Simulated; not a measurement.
# Na4Mg2As2, r2SCAN: a self-consistent calculation at fixed positions

Program: an electronic-structure code (development build), plane waves with its own PAW datasets. The cell is a known structure type with other elements put in, at an estimated volume. It was generated, and needn't be a real material.

## Input

Lengths are in Å, energies in eV and positions fractional. Keys for the starting density, mixing and convergence are left out.

```yaml
crystal:
  lattice:
    - [4.934525, 0.0, 0.0]
    - [-2.467263, 4.273425, 0.0]
    - [0.0, 0.0, 9.821734]
  atoms:
    - { symbol: Na, position: [0.3333, 0.6667, 0.5808] }
    - { symbol: Na, position: [0.6666, 0.3333, 0.0808] }
    - { symbol: Na, position: [0.3333, 0.6667, 0.9192] }
    - { symbol: Na, position: [0.6667, 0.3334, 0.4192] }
    - { symbol: Mg, position: [0.0, 0.0, 0.25] }
    - { symbol: Mg, position: [0.0, 0.0, 0.75] }
    - { symbol: As, position: [0.3333, 0.6667, 0.25] }
    - { symbol: As, position: [0.6666, 0.3333, 0.75] }
kpoints:
  mp_grid: { grid: [4, 4, 2], shift: [0.0, 0.0, 0.5] }
magnetization:
  spin_polarized: false
scf:
  occupations: { method: fermi_dirac }
  lower_state_search: "off"
hamiltonian:
  pseudopotentials: { kind: paw }
  xc: r2scan
basis:
  ecutwfc: 500
```

## Result

- Free energy: -19539.4804 eV per cell, -2442.4351 eV per atom (its zero depends on the PAW datasets)
- Energy extrapolated to zero smearing: -19539.4268 eV per cell
- Valence electrons: 86
- k-points at the start of the run: 16
- Spin: not polarised

Electrons near each atom are the smooth valence density's integral over a sphere (radii in Å: Na 1.40, Mg 1.40, As 1.40). The spheres may overlap, only waves up to 11 Å⁻¹ are summed, and the values aren't ionic charges.

| Atom | Electrons |
|---|---|
| Na 1 | 8.25 |
| Na 2 | 8.25 |
| Na 3 | 8.25 |
| Na 4 | 8.25 |
| Mg 5 | 8.77 |
| Mg 6 | 8.77 |
| As 7 | 13.96 |
| As 8 | 13.96 |

Long-wave Fourier components of the smooth valence density, as its integral over the cell times exp(-iG·r), in electrons:

| h k l | d, Å | Re | Im |
|---|---|---|---|
| 0 0 2 | 4.911 | -26.1 | 0.00 |
| 0 1 0 | 4.273 | -11.0 | 0.00 |
| 1 -1 0 | 4.273 | -11.0 | -0.01 |
| 1 0 0 | 4.273 | -11.0 | -0.01 |
| 0 1 1 | 3.919 | 8.18 | 0.00 |
| 0 1 -1 | 3.919 | -8.17 | 0.00 |
| 1 -1 1 | 3.919 | 8.17 | 0.00 |
| 1 -1 -1 | 3.919 | -8.17 | 0.00 |
| 1 0 1 | 3.919 | -8.18 | -0.01 |
| 1 0 -1 | 3.919 | 8.17 | 0.00 |
| 0 1 2 | 3.224 | -11.1 | 0.00 |
| 0 1 -2 | 3.224 | -11.1 | 0.00 |
| 1 -1 2 | 3.224 | -11.1 | 0.00 |
| 1 -1 -2 | 3.224 | -11.1 | 0.00 |

This state isn't known to be the ground state.
